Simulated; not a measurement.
# TeS, r2SCAN: a self-consistent calculation at fixed positions

Program: an electronic-structure code (development build), plane waves with its own PAW datasets. The system is an isolated atom, molecule or cluster in a periodic box.

## Input

Lengths are in Å, energies in eV and positions fractional. Keys for the starting density, mixing and convergence are left out.

```yaml
crystal:
  lattice:
    - [10.971719, 0.0, 0.0]
    - [0.0, 10.971719, 0.0]
    - [0.0, 0.0, 10.971719]
  atoms:
    - { symbol: Te, position: [0.5, 0.5, 0.406622859], spin: 1.0 }
    - { symbol: S, position: [0.5, 0.5, 0.593377141], spin: 1.0 }
kpoints:
  mp_grid: { grid: [1, 1, 1], shift: [0.0, 0.0, 0.0] }
magnetization:
  spin_polarized: true
scf:
  occupations: { method: fermi_dirac }
hamiltonian:
  pseudopotentials: { kind: paw }
  xc: r2scan
basis:
  ecutwfc: 500
```

## Result

- Free energy: -7898.8041 eV per cell, -3949.4021 eV per atom (its zero depends on the PAW datasets)
- Energy extrapolated to zero smearing: -7898.8037 eV per cell
- Valence electrons: 22
- k-points at the start of the run: 1
- Spin: collinear
- Total spin moment of the cell: about 2.0 μB

Electrons near each atom are the smooth valence density's integral over a sphere (radii in Å: Te 1.40, S 1.32). The spheres may overlap, only waves up to 11 Å⁻¹ are summed, and the values aren't ionic charges. The spin moments are the program's own, from other spheres that don't overlap.

| Atom | Electrons | Spin moment, μB |
|---|---|---|
| Te 1 | 14.31 | 0.21 |
| S 2 | 5.46 | 0.40 |

Long-wave Fourier components of the smooth valence density, as its integral over the cell times exp(-iG·r), in electrons:

| h k l | d, Å | Re | Im |
|---|---|---|---|
| 0 0 1 | 10.972 | -17.4 | -5.20 |
| 0 1 0 | 10.972 | -20.8 | 0.00 |
| 1 0 0 | 10.972 | -20.8 | 0.00 |
| 0 1 1 | 7.758 | 16.5 | 5.02 |
| 0 1 -1 | 7.758 | 16.5 | -5.02 |
| 1 0 1 | 7.758 | 16.5 | 5.02 |
| 1 0 -1 | 7.758 | 16.5 | -5.02 |
| 1 1 0 | 7.758 | 19.8 | 0.00 |
| 1 -1 0 | 7.758 | 19.8 | 0.00 |
| 1 1 1 | 6.335 | -15.7 | -4.86 |
| 1 1 -1 | 6.335 | -15.7 | 4.86 |
| 1 -1 1 | 6.335 | -15.7 | -4.86 |
| 1 -1 -1 | 6.335 | -15.7 | 4.86 |
| 0 0 2 | 5.486 | 6.95 | 7.84 |

This state isn't known to be the ground state.
